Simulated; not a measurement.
# V2Zr2Si2, PBE: a self-consistent calculation at fixed positions

Program: an electronic-structure code (development build), plane waves with its own PAW datasets. The cell matches entry 9008332 of the Crystallography Open Database, at 1.026 times its volume per atom.

## Input

Lengths are in Å, energies in eV and positions fractional. Keys for the starting density, mixing and convergence are left out.

```yaml
crystal:
  lattice:
    - [3.72686, 0.0, 0.0]
    - [0.0, 3.72686, 0.0]
    - [0.0, 0.0, 7.274185]
  atoms:
    - { symbol: V, position: [0.0, 0.0, 0.0] }
    - { symbol: V, position: [0.5, 0.5, 0.0] }
    - { symbol: Zr, position: [0.5, 0.0, 0.64] }
    - { symbol: Zr, position: [0.0, 0.5, 0.36] }
    - { symbol: Si, position: [0.5, 0.0, 0.255] }
    - { symbol: Si, position: [0.0, 0.5, 0.745] }
kpoints:
  mp_grid: { grid: [5, 5, 3], shift: [0.0, 0.0, 0.5] }
magnetization:
  spin_polarized: false
scf:
  occupations: { method: fermi_dirac }
  lower_state_search: "off"
hamiltonian:
  pseudopotentials: { kind: paw }
  xc: pbe
basis:
  ecutwfc: 420
```

## Result

- Free energy: -15468.6614 eV per cell, -2578.1102 eV per atom (its zero depends on the PAW datasets)
- Energy extrapolated to zero smearing: -15468.6072 eV per cell
- Valence electrons: 58
- k-points at the start of the run: 12
- Spin: not polarised

Electrons near each atom are the smooth valence density's integral over a sphere (radii in Å: V 1.40, Zr 1.40, Si 1.40). The spheres may overlap, only waves up to 11 Å⁻¹ are summed, and the values aren't ionic charges.

| Atom | Electrons |
|---|---|
| V 1 | 12.30 |
| V 2 | 12.30 |
| Zr 3 | 10.07 |
| Zr 4 | 10.07 |
| Si 5 | 3.68 |
| Si 6 | 3.68 |

Long-wave Fourier components of the smooth valence density, as its integral over the cell times exp(-iG·r), in electrons:

| h k l | d, Å | Re | Im |
|---|---|---|---|
| 0 0 1 | 7.274 | 10.3 | 0.00 |
| 0 0 2 | 3.637 | 12.8 | 0.00 |
| 0 1 1 | 3.317 | 0.00 | 7.33 |
| 0 1 -1 | 3.317 | 0.00 | -7.33 |
| 1 0 1 | 3.317 | 0.00 | -7.33 |
| 1 0 -1 | 3.317 | 0.00 | 7.33 |
| 1 1 0 | 2.635 | 3.62 | 0.00 |
| 1 -1 0 | 2.635 | 3.62 | 0.00 |
| 0 1 2 | 2.603 | 0.00 | -9.48 |
| 0 1 -2 | 2.603 | 0.00 | 9.48 |
| 1 0 2 | 2.603 | 0.00 | 9.48 |
| 1 0 -2 | 2.603 | 0.00 | -9.48 |
| 1 1 1 | 2.478 | 20.0 | 0.00 |
| 1 1 -1 | 2.478 | 20.0 | 0.00 |

This state isn't known to be the ground state.
